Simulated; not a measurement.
# La2Au2Ge2, r2SCAN: a self-consistent calculation at fixed positions

Program: an electronic-structure code (development build), plane waves with its own PAW datasets. The cell matches entry 1510164 of the Crystallography Open Database, at 1.042 times its volume per atom.

## Input

Lengths are in Å, energies in eV and positions fractional. Keys for the starting density, mixing and convergence are left out.

```yaml
crystal:
  lattice:
    - [4.524254, 0.0, 0.0]
    - [-2.262127, 3.918124, 0.0]
    - [0.0, 0.0, 8.274356]
  atoms:
    - { symbol: La, position: [0.0, 0.0, 0.0096] }
    - { symbol: La, position: [0.0, 0.0, 0.5096] }
    - { symbol: Au, position: [0.3333, 0.6667, 0.25] }
    - { symbol: Au, position: [0.6666, 0.3333, 0.75] }
    - { symbol: Ge, position: [0.3333, 0.6667, 0.7773] }
    - { symbol: Ge, position: [0.6666, 0.3333, 0.2773] }
kpoints:
  mp_grid: { grid: [5, 5, 2], shift: [0.0, 0.0, 0.5] }
magnetization:
  spin_polarized: false
scf:
  occupations: { method: fermi_dirac, width: 0.0134 }
  lower_state_search: "off"
hamiltonian:
  pseudopotentials: { kind: paw }
  xc: r2scan
basis:
  ecutwfc: 500
```

## Result

- Free energy: -47467.9901 eV per cell, -7911.3317 eV per atom (its zero depends on the PAW datasets)
- Energy extrapolated to zero smearing: -47467.9879 eV per cell
- Valence electrons: 88
- k-points at the start of the run: 15
- Spin: not polarised

Electrons near each atom are the smooth valence density's integral over a sphere (radii in Å: La 1.40, Au 1.40, Ge 1.40). The spheres may overlap, only waves up to 11 Å⁻¹ are summed, and the values aren't ionic charges.

| Atom | Electrons |
|---|---|
| La 1 | 8.12 |
| La 2 | 8.12 |
| Au 3 | 17.99 |
| Au 4 | 17.99 |
| Ge 5 | 13.05 |
| Ge 6 | 13.05 |

Long-wave Fourier components of the smooth valence density, as its integral over the cell times exp(-iG·r), in electrons:

| h k l | d, Å | Re | Im |
|---|---|---|---|
| 0 0 2 | 4.137 | -38.3 | 6.16 |
| 0 1 0 | 3.918 | -13.9 | 0.00 |
| 1 0 0 | 3.918 | -13.9 | -0.01 |
| 1 -1 0 | 3.918 | -13.9 | -0.01 |
| 0 1 1 | 3.541 | 4.98 | 3.20 |
| 0 1 -1 | 3.541 | -4.98 | 3.20 |
| 1 0 1 | 3.541 | -4.98 | -3.21 |
| 1 0 -1 | 3.541 | 4.98 | -3.20 |
| 1 -1 1 | 3.541 | 4.98 | 3.21 |
| 1 -1 -1 | 3.541 | -4.98 | 3.20 |
| 0 1 2 | 2.845 | 27.1 | -4.04 |
| 0 1 -2 | 2.845 | 27.1 | 4.04 |
| 1 0 2 | 2.845 | 27.1 | -4.04 |
| 1 0 -2 | 2.845 | 27.1 | 4.05 |

This state isn't known to be the ground state.
